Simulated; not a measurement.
# O4SnK2, r2SCAN: a self-consistent calculation at fixed positions

Program: an electronic-structure code (development build), plane waves with its own PAW datasets. The cell is a known structure type with other elements put in, at an estimated volume. It was generated, and needn't be a real material.

## Input

Lengths are in Å, energies in eV and positions fractional. Keys for the starting density, mixing and convergence are left out.

```yaml
crystal:
  lattice:
    - [0.0, 4.225924, 0.0]
    - [4.225924, 0.0, 0.0]
    - [2.112962, 2.112962, -6.505602]
  atoms:
    - { symbol: O, position: [0.5, 0.0, 0.0] }
    - { symbol: O, position: [0.0, 0.5, 0.0] }
    - { symbol: Sn, position: [0.0, 0.0, 0.0] }
    - { symbol: K, position: [0.3554, 0.3554, 0.2892] }
    - { symbol: K, position: [0.6446, 0.6446, 0.7108] }
    - { symbol: O, position: [0.1619, 0.1619, 0.6762] }
    - { symbol: O, position: [0.8381, 0.8381, 0.3238] }
kpoints:
  mp_grid: { grid: [5, 5, 3], shift: [0.0, 0.0, 0.0] }
magnetization:
  spin_polarized: false
scf:
  occupations: { method: fermi_dirac, width: 0.0127 }
  lower_state_search: "off"
hamiltonian:
  pseudopotentials: { kind: paw }
  xc: r2scan
basis:
  ecutwfc: 500
```

## Result

- Free energy: -11395.7379 eV per cell, -1627.9626 eV per atom (its zero depends on the PAW datasets)
- Energy extrapolated to zero smearing: -11395.7346 eV per cell
- Valence electrons: 56
- k-points at the start of the run: 24
- Spin: not polarised

Electrons near each atom are the smooth valence density's integral over a sphere (radii in Å: O 0.95, Sn 1.40, K 1.40). The spheres may overlap, only waves up to 11 Å⁻¹ are summed, and the values aren't ionic charges.

| Atom | Electrons |
|---|---|
| O 1 | 5.62 |
| O 2 | 5.62 |
| Sn 3 | 12.45 |
| K 4 | 7.88 |
| K 5 | 7.88 |
| O 6 | 5.48 |
| O 7 | 5.48 |

Long-wave Fourier components of the smooth valence density, as its integral over the cell times exp(-iG·r), in electrons:

| h k l | d, Å | Re | Im |
|---|---|---|---|
| 0 0 1 | 6.506 | 14.5 | 0.00 |
| 0 1 0 | 4.019 | 7.48 | 0.00 |
| 0 1 1 | 4.019 | 7.48 | 0.00 |
| 1 0 0 | 4.019 | 7.48 | 0.00 |
| 1 0 1 | 4.019 | 7.48 | 0.00 |
| 0 0 2 | 3.253 | 2.76 | 0.00 |
| 0 1 2 | 3.027 | 8.42 | 0.00 |
| 0 1 -1 | 3.027 | 8.42 | 0.00 |
| 1 0 2 | 3.027 | 8.42 | 0.00 |
| 1 0 -1 | 3.027 | 8.42 | 0.00 |
| 1 1 1 | 2.988 | 18.1 | 0.00 |
| 1 -1 0 | 2.988 | 18.1 | 0.00 |
| 1 1 0 | 2.715 | -6.93 | 0.00 |
| 1 1 2 | 2.715 | -6.93 | 0.00 |

This state isn't known to be the ground state.
